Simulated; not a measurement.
# Hg2Y2Ca2, a composed functional: a self-consistent calculation at fixed positions

Program: an electronic-structure code (development build), plane waves with its own PAW datasets. The cell is a known structure type with other elements put in, then strained and with its atoms displaced. It was generated, and needn't be a real material.

## Input

Lengths are in Å, energies in eV and positions fractional. Keys for the starting density, mixing and convergence are left out.

```yaml
crystal:
  lattice:
    - [4.765302, 0.08855, -0.047906]
    - [-2.305965, 3.980137, 0.12837]
    - [-0.086039, 0.216543, 8.513635]
  atoms:
    - { symbol: Hg, position: [0.331393, 0.670366, 0.251539] }
    - { symbol: Hg, position: [0.683807, 0.365565, 0.740386] }
    - { symbol: "Y", position: [0.027225, 0.0185, 0.001111] }
    - { symbol: "Y", position: [0.002497, 0.01113, 0.502768] }
    - { symbol: Ca, position: [0.326597, 0.691842, 0.761987] }
    - { symbol: Ca, position: [0.687917, 0.358497, 0.261679] }
kpoints:
  mp_grid: { grid: [3, 3, 1], shift: [0, 0, 0] }
magnetization:
  spin_polarized: false
scf:
  occupations: { method: fermi_dirac }
hamiltonian:
  pseudopotentials: { kind: paw }
  xc: { exchange: pbe, correlation: pbe, exx: { coeff: 0.152 } }
basis:
  ecutwfc: 420
```

## Result

The hybrid ran on the mesh above. Its free energy and density were then corrected to a 4×5×2 mesh, by adding the change that a PBE run showed between the two meshes.

- Free energy: -38962.0634 eV per cell, -6493.6772 eV per atom (its zero depends on the PAW datasets)
- Valence electrons: 82
- k-points at the start of the run: 5
- Spin: not polarised

Electrons near each atom are the smooth valence density's integral over a sphere (radii in Å: Hg 1.40, Y 1.40, Ca 1.40). The spheres may overlap, only waves up to 11 Å⁻¹ are summed, and the values aren't ionic charges.

| Atom | Electrons |
|---|---|
| Hg 1 | 18.78 |
| Hg 2 | 18.79 |
| Y 3 | 8.71 |
| Y 4 | 8.73 |
| Ca 5 | 8.69 |
| Ca 6 | 8.69 |

Long-wave Fourier components of the smooth valence density, as its integral over the cell times exp(-iG·r), in electrons:

| h k l | d, Å | Re | Im |
|---|---|---|---|
| 0 0 1 | 8.504 | -1.30 | 0.07 |
| 0 0 2 | 4.252 | -31.2 | 0.18 |
| 1 0 0 | 4.168 | -5.73 | -0.38 |
| 1 -1 0 | 4.029 | -8.52 | -1.83 |
| 0 1 0 | 4.018 | -10.5 | 1.77 |
| 1 0 1 | 3.754 | -14.1 | -1.76 |
| 1 0 -1 | 3.731 | 14.6 | -3.33 |
| 0 1 1 | 3.708 | 13.3 | 0.24 |
| 1 -1 -1 | 3.705 | -14.7 | 0.21 |
| 1 -1 1 | 3.580 | 15.0 | 1.29 |
| 0 1 -1 | 3.562 | -11.5 | 1.84 |
| 0 1 2 | 2.999 | 28.3 | -3.68 |
| 1 -1 -2 | 2.992 | 29.6 | 2.09 |
| 1 0 2 | 2.988 | 27.3 | -2.08 |

This state isn't known to be the ground state.
